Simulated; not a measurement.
# Ba2CoClB2, HSE06: a self-consistent calculation at fixed positions

Program: an electronic-structure code (development build), plane waves with its own PAW datasets. The cell is a known structure type with other elements put in, at an estimated volume. It was generated, and needn't be a real material.

## Input

Lengths are in Å, energies in eV and positions fractional. Keys for the starting density, mixing and convergence are left out.

```yaml
crystal:
  lattice:
    - [2.1139283, 3.661429, 0.0]
    - [-2.1139283, 3.661429, 0.0]
    - [0.0, -2.44095233, 9.44260758]
  atoms:
    - { symbol: Ba, position: [0.255, 0.255, 0.765] }
    - { symbol: Ba, position: [0.745, 0.745, 0.235] }
    - { symbol: Co, position: [0.5, 0.5, 0.5], spin: 3.0 }
    - { symbol: Cl, position: [0.0, 0.0, 0.0] }
    - { symbol: B, position: [0.437, 0.437, 0.311] }
    - { symbol: B, position: [0.563, 0.563, 0.689] }
kpoints:
  mp_grid: { grid: [5, 5, 2], shift: [0, 0, 0] }
magnetization:
  spin_polarized: true
scf:
  occupations: { method: fermi_dirac }
hamiltonian:
  pseudopotentials: { kind: paw }
  xc: hse06
basis:
  ecutwfc: 420
```

## Result

- Free energy: -18421.7511 eV per cell, -3070.2919 eV per atom (its zero depends on the PAW datasets)
- Energy extrapolated to zero smearing: -18421.7353 eV per cell
- Valence electrons: 50
- k-points at the start of the run: 18
- Spin: collinear
- Total spin moment of the cell: about 0.0 μB

Electrons near each atom are the smooth valence density's integral over a sphere (radii in Å: Ba 1.40, Co 1.39, Cl 1.28, B 1.15). The spheres may overlap, only waves up to 11 Å⁻¹ are summed, and the values aren't ionic charges. The spin moments are the program's own, from other spheres that don't overlap.

| Atom | Electrons | Spin moment, μB |
|---|---|---|
| Ba 1 | 7.49 | -0.09 |
| Ba 2 | 7.49 | -0.09 |
| Co 3 | 16.93 | 1.61 |
| Cl 4 | 6.24 | -0.01 |
| B 5 | 2.95 | -0.21 |
| B 6 | 2.95 | -0.21 |

Long-wave Fourier components of the smooth valence density, as its integral over the cell times exp(-iG·r), in electrons:

| h k l | d, Å | Re | Im |
|---|---|---|---|
| 0 0 1 | 9.443 | -10.3 | 0.00 |
| 0 0 2 | 4.721 | 4.87 | 0.00 |
| 0 1 0 | 3.631 | -12.9 | 0.00 |
| 1 0 0 | 3.631 | -12.9 | 0.00 |
| 1 1 -1 | 3.631 | -13.0 | 0.00 |
| 0 1 -1 | 3.545 | 11.5 | 0.00 |
| 1 0 -1 | 3.545 | 11.5 | 0.00 |
| 1 1 0 | 3.545 | 11.5 | 0.00 |
| 1 1 -2 | 3.252 | 24.7 | 0.00 |
| 0 1 1 | 3.252 | 24.7 | 0.00 |
| 1 0 1 | 3.252 | 24.7 | 0.00 |
| 0 0 3 | 3.147 | -8.41 | 0.00 |
| 0 1 -2 | 3.075 | -8.90 | 0.00 |
| 1 0 -2 | 3.075 | -8.90 | 0.00 |

This state isn't known to be the ground state.
